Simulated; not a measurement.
# Cd2Mg6, r2SCAN: a self-consistent calculation at fixed positions

Program: an electronic-structure code (development build), plane waves with its own PAW datasets. The cell is a crystal's, with a point defect. It was generated, and needn't be a real material.

## Input

Lengths are in Å, energies in eV and positions fractional. Keys for the starting density, mixing and convergence are left out.

```yaml
crystal:
  lattice:
    - [6.325664, -0.015658, -0.004889]
    - [-3.176392, 5.506743, -0.009552]
    - [-0.00393, -0.011134, 5.130229]
  atoms:
    - { symbol: Cd, position: [0.34716, 0.650641, 0.259181] }
    - { symbol: Mg, position: [0.64806, 0.328586, 0.760482] }
    - { symbol: Cd, position: [0.807784, 0.636832, 0.290417] }
    - { symbol: Mg, position: [0.200186, 0.830151, 0.75082] }
    - { symbol: Mg, position: [0.323602, 0.17548, 0.239926] }
    - { symbol: Mg, position: [0.143494, 0.321562, 0.753306] }
    - { symbol: Mg, position: [0.82993, 0.121785, 0.217167] }
    - { symbol: Mg, position: [0.637845, 0.821448, 0.770272] }
kpoints:
  mp_grid: { grid: [4, 4, 4], shift: [0.0, 0.0, 0.0] }
magnetization:
  spin_polarized: false
scf:
  occupations: { method: tetrahedron }
  lower_state_search: "off"
hamiltonian:
  pseudopotentials: { kind: paw }
  xc: r2scan
basis:
  ecutwfc: 500
```

## Result

- Free energy: -28094.7164 eV per cell, -3511.8396 eV per atom (its zero depends on the PAW datasets)
- Valence electrons: 100
- k-points at the start of the run: 36
- Spin: not polarised

Electrons near each atom are the smooth valence density's integral over a sphere (radii in Å: Cd 1.40, Mg 1.40). The spheres may overlap, only waves up to 11 Å⁻¹ are summed, and the values aren't ionic charges.

| Atom | Electrons |
|---|---|
| Cd 1 | 18.77 |
| Mg 2 | 8.88 |
| Cd 3 | 18.74 |
| Mg 4 | 8.85 |
| Mg 5 | 8.87 |
| Mg 6 | 8.89 |
| Mg 7 | 8.86 |
| Mg 8 | 8.91 |

Long-wave Fourier components of the smooth valence density, as the integral over the cell of the density times exp(-iG·r), in electrons:

| h k l | d, Å | Re | Im |
|---|---|---|---|
| 0 1 0 | 5.499 | -11.4 | 13.6 |
| 1 -1 0 | 5.495 | 3.20 | 4.15 |
| 1 0 0 | 5.472 | -6.30 | 0.35 |
| 0 0 1 | 5.130 | -1.11 | -16.5 |
| 0 1 -1 | 3.759 | -7.03 | -14.6 |
| 1 -1 1 | 3.752 | -0.27 | -2.50 |
| 1 0 -1 | 3.749 | -3.59 | -1.78 |
| 1 -1 -1 | 3.748 | -2.60 | 11.0 |
| 0 1 1 | 3.743 | 16.1 | 4.84 |
| 1 0 1 | 3.736 | 1.31 | -0.06 |
| 1 -2 0 | 3.179 | 0.91 | 6.48 |
| 1 1 0 | 3.165 | 0.70 | -6.17 |
| 2 -1 0 | 3.163 | 13.8 | 2.57 |
| 0 2 0 | 2.749 | -25.4 | -14.7 |

This state isn't known to be the ground state.
